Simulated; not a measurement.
# Os4Hf4, PBE: a self-consistent calculation at fixed positions

Program: an electronic-structure code (development build), plane waves with its own PAW datasets. The cell is strained, with displaced atoms. It was generated, and needn't be a real material.

## Input

Lengths are in Å, energies in eV and positions fractional. Keys for the starting density, mixing and convergence are left out.

```yaml
crystal:
  lattice:
    - [6.260417, 3.052325, 0.079541]
    - [-0.040425, 6.185499, 0.041158]
    - [0.029481, 0.020579, 3.083406]
  atoms:
    - { symbol: Os, position: [0.247625, 0.12593, 0.501895] }
    - { symbol: Os, position: [0.253438, 0.6221, 0.509936] }
    - { symbol: Os, position: [0.76216, 0.369033, 0.480863] }
    - { symbol: Os, position: [0.748514, 0.861792, 0.484633] }
    - { symbol: Hf, position: [0.990774, 0.004063, 0.021522] }
    - { symbol: Hf, position: [0.996304, 0.499145, 0.007127] }
    - { symbol: Hf, position: [0.496128, 0.258201, 0.00192] }
    - { symbol: Hf, position: [0.50103, 0.746044, 0.021342] }
kpoints:
  mp_grid: { grid: [3, 3, 6], shift: [0.5, 0.5, 0.5] }
magnetization:
  spin_polarized: false
scf:
  occupations: { method: fermi_dirac }
  lower_state_search: "off"
hamiltonian:
  pseudopotentials: { kind: paw }
  xc: pbe
basis:
  ecutwfc: 420
```

## Result

- Free energy: -108426.1544 eV per cell, -13553.2693 eV per atom (its zero depends on the PAW datasets)
- Energy extrapolated to zero smearing: -108426.1233 eV per cell
- Valence electrons: 168
- k-points at the start of the run: 27
- Spin: not polarised

Electrons near each atom are the smooth valence density's integral over a sphere (radii in Å: Os 1.40, Hf 1.40). The spheres may overlap, only waves up to 11 Å⁻¹ are summed, and the values aren't ionic charges.

| Atom | Electrons |
|---|---|
| Os 1 | 15.25 |
| Os 2 | 15.28 |
| Os 3 | 15.37 |
| Os 4 | 15.30 |
| Hf 5 | 24.65 |
| Hf 6 | 24.74 |
| Hf 7 | 24.60 |
| Hf 8 | 24.67 |

Long-wave Fourier components of the smooth valence density, as its integral over the cell times exp(-iG·r), in electrons:

| h k l | d, Å | Re | Im |
|---|---|---|---|
| 1 0 0 | 6.279 | 0.81 | 1.43 |
| 0 1 0 | 5.578 | -2.44 | -0.50 |
| 1 1 0 | 5.520 | -0.08 | -1.32 |
| 1 -1 0 | 3.488 | 2.17 | 2.10 |
| 2 1 0 | 3.446 | 0.88 | -1.25 |
| 2 0 0 | 3.140 | 33.6 | 5.01 |
| 1 2 0 | 3.092 | 33.7 | -1.72 |
| 0 0 1 | 3.083 | 33.4 | -7.18 |
| 0 2 0 | 2.789 | -1.74 | 0.10 |
| 1 0 1 | 2.788 | 2.10 | 0.49 |
| 2 2 0 | 2.760 | 0.79 | 2.45 |
| 1 0 -1 | 2.747 | -3.12 | 1.75 |
| 1 1 1 | 2.715 | -1.17 | -0.24 |
| 0 1 1 | 2.702 | 0.52 | -2.26 |

This state isn't known to be the ground state.
